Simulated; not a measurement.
# Hg2F4, a composed functional: a self-consistent calculation at fixed positions

Program: an electronic-structure code (development build), plane waves with its own PAW datasets. The cell is strained, with displaced atoms. It was generated, and needn't be a real material.

## Input

Lengths are in Å, energies in eV and positions fractional. Keys for the starting density, mixing and convergence are left out.

```yaml
crystal:
  lattice:
    - [-2.678665, 0.070567, 2.695711]
    - [2.717557, 0.008875, 2.734602]
    - [-0.061692, 5.669885, 0.079442]
  atoms:
    - { symbol: Hg, position: [0.032485, 0.004098, 0.97085] }
    - { symbol: Hg, position: [0.401879, 0.382054, 0.544451] }
    - { symbol: F, position: [0.027911, 0.509133, 0.26361] }
    - { symbol: F, position: [0.524767, 0.064952, 0.804992] }
    - { symbol: F, position: [0.057397, 0.51659, 0.685671] }
    - { symbol: F, position: [0.451103, 0.052665, 0.265898] }
kpoints:
  mp_grid: { grid: [3, 3, 2], shift: [0, 0, 0] }
magnetization:
  spin_polarized: false
scf:
  occupations: { method: fermi_dirac }
hamiltonian:
  pseudopotentials: { kind: paw }
  xc:
    exchange: pbe
    correlation: pbe
    exx: [{ coeff: 0.371, omega: 0.877 }, { coeff: 0.099 }]
total_charge: 1
basis:
  ecutwfc: 420
```

## Result

The hybrid ran on the mesh above. Its free energy and density were then corrected to a 5×5×3 mesh, by adding the change that a PBE run showed between the two meshes.

- Free energy: -30863.2332 eV per cell, -5143.8722 eV per atom (its zero depends on the PAW datasets)
- Valence electrons: 67
- k-points at the start of the run: 10
- Spin: not polarised

Electrons near each atom are the smooth valence density's integral over a sphere (radii in Å: Hg 1.40, F 0.96). The spheres may overlap, only waves up to 11 Å⁻¹ are summed, and the values aren't ionic charges.

| Atom | Electrons |
|---|---|
| Hg 1 | 18.26 |
| Hg 2 | 19.74 |
| F 3 | 6.61 |
| F 4 | 6.79 |
| F 5 | 7.15 |
| F 6 | 6.70 |

Long-wave Fourier components of the smooth valence density, as its integral over the cell times exp(-iG·r), in electrons:

| h k l | d, Å | Re | Im |
|---|---|---|---|
| 0 0 1 | 5.667 | -1.13 | 6.70 |
| 0 1 0 | 3.855 | 3.16 | -13.6 |
| 1 0 0 | 3.798 | 2.31 | -15.4 |
| 1 0 1 | 3.209 | 19.8 | 4.79 |
| 0 1 1 | 3.194 | 28.4 | 6.92 |
| 0 1 -1 | 3.181 | 23.3 | 7.40 |
| 1 0 -1 | 3.104 | 17.6 | 6.92 |
| 0 0 2 | 2.833 | 2.83 | -0.47 |
| 1 1 0 | 2.714 | -5.62 | 14.8 |
| 1 -1 0 | 2.697 | 3.28 | -5.88 |
| 1 1 1 | 2.476 | 3.62 | -7.89 |
| 1 -1 1 | 2.457 | -0.32 | 3.41 |
| 1 1 -1 | 2.421 | 14.4 | -15.9 |
| 1 -1 -1 | 2.414 | 2.74 | -5.74 |

This state isn't known to be the ground state.
